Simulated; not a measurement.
# W4Te8, r2SCAN: a self-consistent calculation at fixed positions

Program: an electronic-structure code (development build), plane waves with its own PAW datasets. The cell is strained, with displaced atoms. It was generated, and needn't be a real material.

## Input

Lengths are in Å, energies in eV and positions fractional. Keys for the starting density, mixing and convergence are left out.

```yaml
crystal:
  lattice:
    - [6.138955, -0.035196, 0.004526]
    - [-0.019587, 3.344087, 0.012489]
    - [0.010137, 0.050265, 13.476507]
  atoms:
    - { symbol: W, position: [0.534152, 0.023291, 0.982059] }
    - { symbol: W, position: [0.47846, 0.477187, 0.483016] }
    - { symbol: W, position: [0.927606, 0.482702, 0.995993] }
    - { symbol: W, position: [0.115255, 0.975817, 0.497858] }
    - { symbol: Te, position: [0.311518, 0.480968, 0.088487] }
    - { symbol: Te, position: [0.712447, 0.958084, 0.584495] }
    - { symbol: Te, position: [0.31897, 0.978048, 0.354153] }
    - { symbol: Te, position: [0.633503, 0.472767, 0.843936] }
    - { symbol: Te, position: [0.855597, 0.423437, 0.397687] }
    - { symbol: Te, position: [0.141146, 0.963567, 0.893266] }
    - { symbol: Te, position: [0.819434, 0.025906, 0.137702] }
    - { symbol: Te, position: [0.187771, 0.49034, 0.632902] }
kpoints:
  mp_grid: { grid: [3, 5, 2], shift: [0.5, 0.5, 0.0] }
magnetization:
  spin_polarized: false
scf:
  occupations: { method: fermi_dirac }
  lower_state_search: "off"
hamiltonian:
  pseudopotentials: { kind: paw }
  xc: r2scan
basis:
  ecutwfc: 500
```

## Result

- Free energy: -97543.5660 eV per cell, -8128.6305 eV per atom (its zero depends on the PAW datasets)
- Energy extrapolated to zero smearing: -97543.5107 eV per cell
- Valence electrons: 184
- k-points at the start of the run: 16
- Spin: not polarised

Electrons near each atom are the smooth valence density's integral over a sphere (radii in Å: W 1.40, Te 1.40). The spheres may overlap, only waves up to 11 Å⁻¹ are summed, and the values aren't ionic charges.

| Atom | Electrons |
|---|---|
| W 1 | 12.87 |
| W 2 | 12.95 |
| W 3 | 12.90 |
| W 4 | 13.24 |
| Te 5 | 14.44 |
| Te 6 | 14.42 |
| Te 7 | 14.62 |
| Te 8 | 14.39 |
| Te 9 | 14.41 |
| Te 10 | 14.48 |
| Te 11 | 14.33 |
| Te 12 | 14.46 |

Long-wave Fourier components of the smooth valence density, as the integral over the cell of the density times exp(-iG·r), in electrons:

| h k l | d, Å | Re | Im |
|---|---|---|---|
| 0 0 1 | 13.476 | -1.63 | 0.52 |
| 0 0 2 | 6.738 | 55.7 | 7.25 |
| 1 0 0 | 6.139 | 1.04 | -3.45 |
| 1 0 1 | 5.590 | -1.53 | 5.40 |
| 1 0 -1 | 5.583 | -0.42 | 9.36 |
| 1 0 2 | 4.541 | 2.74 | -6.06 |
| 1 0 -2 | 4.534 | -1.22 | 3.13 |
| 0 0 3 | 4.492 | -3.26 | -1.12 |
| 1 0 3 | 3.628 | 2.73 | -10.8 |
| 1 0 -3 | 3.622 | 4.28 | -14.9 |
| 0 0 4 | 3.369 | -33.9 | -5.57 |
| 0 1 0 | 3.344 | 0.52 | -5.65 |
| 0 1 1 | 3.251 | -4.98 | -10.4 |
| 0 1 -1 | 3.240 | 3.74 | 5.63 |

This state isn't known to be the ground state.
